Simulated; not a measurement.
# Ti, LC-ωPBE: a self-consistent calculation at fixed positions

Program: an electronic-structure code (development build), plane waves with its own PAW datasets. The system is an isolated atom, molecule or cluster in a periodic box.

## Input

Lengths are in Å, energies in eV and positions fractional. Keys for the starting density, mixing and convergence are left out.

```yaml
crystal:
  lattice:
    - [10.019353, 0.0, 0.0]
    - [0.0, 9.827829, 0.0]
    - [0.0, 0.0, 9.724706]
  atoms:
    - { symbol: Ti, position: [0.5, 0.5, 0.5], spin: 2.0 }
kpoints:
  mp_grid: { grid: [1, 1, 1], shift: [0, 0, 0] }
magnetization:
  spin_polarized: true
scf:
  occupations: { method: fermi_dirac, width: 0.0289 }
hamiltonian:
  pseudopotentials: { kind: paw }
  xc: lc_wpbe
basis:
  ecutwfc: 420
```

## Result

- Free energy: -2495.5627 eV per cell, -2495.5627 eV per atom (its zero depends on the PAW datasets)
- Energy extrapolated to zero smearing: -2495.5627 eV per cell
- Valence electrons: 12
- k-points at the start of the run: 1
- Spin: collinear
- Total spin moment of the cell: about 2.0 μB

Electrons near each atom are the smooth valence density's integral over a sphere (radii in Å: Ti 1.40). The spheres may overlap, only waves up to 11 Å⁻¹ are summed, and the values aren't ionic charges. The spin moments are the program's own, from other spheres that don't overlap.

| Atom | Electrons | Spin moment, μB |
|---|---|---|
| Ti 1 | 10.29 | 2.00 |

Long-wave Fourier components of the smooth valence density, as its integral over the cell times exp(-iG·r), in electrons:

| h k l | d, Å | Re | Im |
|---|---|---|---|
| 1 0 0 | 10.019 | -11.2 | 0.00 |
| 0 1 0 | 9.828 | -11.2 | 0.00 |
| 0 0 1 | 9.725 | -11.2 | 0.00 |
| 1 1 0 | 7.016 | 10.5 | 0.00 |
| 1 -1 0 | 7.016 | 10.5 | 0.00 |
| 1 0 1 | 6.978 | 10.5 | 0.00 |
| 1 0 -1 | 6.978 | 10.5 | 0.00 |
| 0 1 1 | 6.913 | 10.5 | 0.00 |
| 0 1 -1 | 6.913 | 10.5 | 0.00 |
| 1 1 1 | 5.690 | -9.94 | 0.00 |
| 1 1 -1 | 5.690 | -9.96 | 0.00 |
| 1 -1 1 | 5.690 | -9.94 | 0.00 |
| 1 -1 -1 | 5.690 | -9.94 | 0.00 |
| 2 0 0 | 5.010 | 9.53 | 0.00 |

This state isn't known to be the ground state.
